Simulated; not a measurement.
# Na4O8Co2Ge2, a composed functional: a self-consistent calculation at fixed positions

Program: an electronic-structure code (development build), plane waves with its own PAW datasets. The cell matches entry 1530341 of the Crystallography Open Database, at 1.012 times its volume per atom.

## Input

Lengths are in Å, energies in eV and positions fractional. Keys for the starting density, mixing and convergence are left out.

```yaml
crystal:
  lattice:
    - [5.346662, 0.0, 0.0]
    - [-0.001024, 7.203284, 0.0]
    - [0.0, 0.0, 5.625793]
  atoms:
    - { symbol: Na, position: [0.4842, 0.2504, 0.3212] }
    - { symbol: Na, position: [0.9842, 0.7504, 0.6788] }
    - { symbol: O, position: [0.9246, 0.2229, 0.3818] }
    - { symbol: O, position: [0.4246, 0.7229, 0.6182] }
    - { symbol: O, position: [0.4215, 0.5471, 0.1547] }
    - { symbol: O, position: [0.9215, 0.0471, 0.8453] }
    - { symbol: O, position: [0.3664, 0.9518, 0.2047] }
    - { symbol: O, position: [0.8664, 0.4518, 0.7953] }
    - { symbol: Na, position: [0.9967, 0.4862, 0.1804] }
    - { symbol: Na, position: [0.4967, 0.9862, 0.8196] }
    - { symbol: Co, position: [0.0, 0.0, 0.1855] }
    - { symbol: Co, position: [0.5, 0.5, 0.8145] }
    - { symbol: O, position: [0.8346, 0.7733, 0.2925] }
    - { symbol: O, position: [0.3346, 0.2733, 0.7075] }
    - { symbol: Ge, position: [0.0061, 0.2451, 0.6845] }
    - { symbol: Ge, position: [0.5061, 0.7451, 0.3155] }
kpoints:
  mp_grid: { grid: [4, 3, 3], shift: [0.0, 0.0, 0.0] }
magnetization:
  spin_polarized: false
scf:
  occupations: { method: fermi_dirac, width: 0.0155 }
  lower_state_search: "off"
hamiltonian:
  pseudopotentials: { kind: paw }
  xc: { exchange: { rpw86: 0.43, b88: 0.57 }, correlation: lyp }
basis:
  ecutwfc: 420
```

## Result

- Free energy: -29455.6556 eV per cell, -1840.9785 eV per atom (its zero depends on the PAW datasets)
- Energy extrapolated to zero smearing: -29455.6362 eV per cell
- Valence electrons: 146
- k-points at the start of the run: 14
- Spin: not polarised

Electrons near each atom are the smooth valence density's integral over a sphere (radii in Å: Na 1.40, O 0.95, Co 1.39, Ge 1.40). The spheres may overlap, only waves up to 11 Å⁻¹ are summed, and the values aren't ionic charges.

| Atom | Electrons |
|---|---|
| Na 1 | 8.38 |
| Na 2 | 8.38 |
| O 3 | 5.74 |
| O 4 | 5.74 |
| O 5 | 5.75 |
| O 6 | 5.75 |
| O 7 | 5.72 |
| O 8 | 5.72 |
| Na 9 | 8.46 |
| Na 10 | 8.46 |
| Co 11 | 16.75 |
| Co 12 | 16.75 |
| O 13 | 5.74 |
| O 14 | 5.74 |
| Ge 15 | 14.90 |
| Ge 16 | 14.90 |

Long-wave Fourier components of the smooth valence density, as its integral over the cell times exp(-iG·r), in electrons:

| h k l | d, Å | Re | Im |
|---|---|---|---|
| 0 0 1 | 5.626 | 0.47 | 0.00 |
| 0 1 1 | 4.434 | 14.5 | -16.3 |
| 0 1 -1 | 4.434 | -14.5 | 16.3 |
| 1 -1 0 | 4.293 | 21.7 | 16.5 |
| 1 1 0 | 4.293 | 16.2 | -18.3 |
| 1 0 1 | 3.876 | 0.10 | -3.21 |
| 1 0 -1 | 3.876 | -0.10 | 3.21 |
| 0 2 0 | 3.602 | 3.76 | 0.91 |
| 1 -1 1 | 3.413 | 4.55 | -5.04 |
| 1 -1 -1 | 3.413 | 4.55 | -5.04 |
| 1 1 1 | 3.413 | 7.13 | 4.09 |
| 1 1 -1 | 3.413 | 7.13 | 4.09 |
| 0 2 1 | 3.033 | 44.1 | 1.54 |
| 0 2 -1 | 3.033 | 44.1 | 1.54 |

This state isn't known to be the ground state.
